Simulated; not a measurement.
# Ce2Si2Na2, PBE with spin-orbit coupling: a self-consistent calculation at fixed positions

Program: an electronic-structure code (development build), plane waves with its own PAW datasets. The cell is a known structure type with other elements put in, then strained and with its atoms displaced. It was generated, and needn't be a real material.

## Input

Lengths are in Å, energies in eV and positions fractional. Keys for the starting density, mixing and convergence are left out.

```yaml
crystal:
  lattice:
    - [4.440102, 0.043013, -0.016434]
    - [0.043013, 4.401954, -0.006197]
    - [-0.027435, -0.010345, 7.223222]
  atoms:
    - { symbol: Ce, position: [0.24813, 0.245842, 0.681086], spin: 1, spin_axis: [-0.0038, -0.00143, 0.99999] }
    - { symbol: Ce, position: [0.728586, 0.754879, 0.316484], spin: 1, spin_axis: [-0.0038, -0.00143, 0.99999] }
    - { symbol: Si, position: [0.254294, 0.250513, 0.177553] }
    - { symbol: Si, position: [0.745499, 0.751127, 0.818558] }
    - { symbol: Na, position: [0.743342, 0.246535, 0.002086] }
    - { symbol: Na, position: [0.249319, 0.757079, 0.000697] }
kpoints:
  mp_grid: { grid: [4, 4, 3], shift: [0.0, 0.5, 0.0] }
magnetization:
  noncollinear: true
  spin_orbit: true
scf:
  occupations: { method: cold, width: 0.0565 }
hamiltonian:
  pseudopotentials: { kind: paw_fr }
  xc: pbe
basis:
  ecutwfc: 420
```

## Result

- Free energy: -17405.6700 eV per cell, -2900.9450 eV per atom (its zero depends on the PAW datasets)
- Energy extrapolated to zero smearing: -17405.6703 eV per cell
- Valence electrons: 50
- k-points at the start of the run: 48
- Spin: spinor wavefunctions
- Total spin moment of the cell: about (-0.1, 0.0, 1.8) μB

Electrons near each atom are the smooth valence density's integral over a sphere (radii in Å: Ce 1.40, Si 1.40, Na 1.40). The spheres may overlap, only waves up to 11 Å⁻¹ are summed, and the values aren't ionic charges. The spin moments are the program's own, under a smooth weight round each atom that overlaps its neighbours', so an atom can show some of a neighbour's spin and they needn't add up to the total.

| Atom | Electrons | Spin moment (x, y, z), μB |
|---|---|---|
| Ce 1 | 9.25 | -0.03, 0.01, 0.68 |
| Ce 2 | 9.26 | -0.04, 0.01, 0.68 |
| Si 3 | 3.26 | 0.00, 0.00, -0.04 |
| Si 4 | 3.25 | 0.00, 0.00, -0.04 |
| Na 5 | 8.84 | 0.00, 0.00, -0.01 |
| Na 6 | 8.84 | 0.00, 0.00, -0.01 |

Long-wave Fourier components of the smooth valence density, as its integral over the cell times exp(-iG·r), in electrons:

| h k l | d, Å | Re | Im |
|---|---|---|---|
| 0 0 1 | 7.223 | 11.5 | -0.17 |
| 1 0 0 | 4.439 | -1.34 | -0.08 |
| 0 1 0 | 4.401 | 0.93 | -0.01 |
| 1 0 -1 | 3.795 | -8.02 | -0.80 |
| 1 0 1 | 3.770 | 7.96 | 0.91 |
| 0 1 -1 | 3.763 | -7.55 | 0.05 |
| 0 1 1 | 3.754 | 8.21 | 0.03 |
| 0 0 2 | 3.611 | 3.96 | -0.43 |
| 1 1 0 | 3.156 | 1.24 | -0.52 |
| 1 -1 0 | 3.096 | -1.65 | 0.26 |
| 1 1 -1 | 2.900 | 16.0 | 0.52 |
| 1 1 1 | 2.885 | 15.5 | 0.29 |
| 1 -1 -1 | 2.849 | -16.2 | -0.84 |
| 1 -1 1 | 2.842 | -15.0 | -0.55 |

This state isn't known to be the ground state. An open f shell has many self-consistent states, and a run often ends in a higher one.
